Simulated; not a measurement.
# Mn2VGa, PBE: a self-consistent calculation at fixed positions

Program: an electronic-structure code (development build), plane waves with its own PAW datasets. The cell is strained, with displaced atoms. It was generated, and needn't be a real material.

## Input

Lengths are in Å, energies in eV and positions fractional. Keys for the starting density, mixing and convergence are left out.

```yaml
crystal:
  lattice:
    - [3.6e-05, 2.968484, 3.002678]
    - [2.990425, -0.007979, 3.010692]
    - [2.992525, 2.978598, -0.010078]
  atoms:
    - { symbol: Mn, position: [0.23528, 0.255639, 0.270677] }
    - { symbol: Mn, position: [0.771294, 0.67671, 0.766271] }
    - { symbol: V, position: [0.466279, 0.470645, 0.527396] }
    - { symbol: Ga, position: [0.028154, 0.027104, 0.949604] }
kpoints:
  mp_grid: { grid: [5, 5, 5], shift: [0.5, 0.5, 0.5] }
magnetization:
  spin_polarized: false
scf:
  occupations: { method: fermi_dirac }
  lower_state_search: "off"
hamiltonian:
  pseudopotentials: { kind: paw }
  xc: pbe
basis:
  ecutwfc: 420
```

## Result

- Free energy: -14492.8368 eV per cell, -3623.2092 eV per atom (its zero depends on the PAW datasets)
- Energy extrapolated to zero smearing: -14492.7507 eV per cell
- Valence electrons: 56
- k-points at the start of the run: 63
- Spin: not polarised

Electrons near each atom are the smooth valence density's integral over a sphere (radii in Å: Mn 1.40, V 1.40, Ga 1.40). The spheres may overlap, only waves up to 11 Å⁻¹ are summed, and the values aren't ionic charges.

| Atom | Electrons |
|---|---|
| Mn 1 | 14.76 |
| Mn 2 | 14.79 |
| V 3 | 12.39 |
| Ga 4 | 12.58 |

Long-wave Fourier components of the smooth valence density, as the integral over the cell of the density times exp(-iG·r), in electrons:

| h k l | d, Å | Re | Im |
|---|---|---|---|
| 0 0 1 | 3.465 | -0.05 | 4.68 |
| 0 1 0 | 3.462 | -4.86 | -4.54 |
| 1 1 1 | 3.450 | 4.22 | -2.10 |
| 1 0 0 | 3.450 | 3.25 | -3.72 |
| 1 1 0 | 3.012 | -4.08 | -3.84 |
| 0 1 1 | 2.991 | -2.71 | -0.52 |
| 1 0 1 | 2.978 | -3.21 | 4.46 |
| 0 1 -1 | 2.124 | 26.6 | 3.70 |
| 1 0 -1 | 2.123 | 27.5 | 0.33 |
| 1 2 1 | 2.122 | 26.6 | 5.10 |
| 1 1 2 | 2.111 | 28.4 | 1.72 |
| 2 1 1 | 2.111 | 28.1 | 1.90 |
| 1 -1 0 | 2.110 | 27.5 | -3.27 |
| 1 1 -1 | 1.817 | -0.72 | -7.14 |

This state isn't known to be the ground state. Spin polarisation was switched off, and a magnetic state may lie much lower.
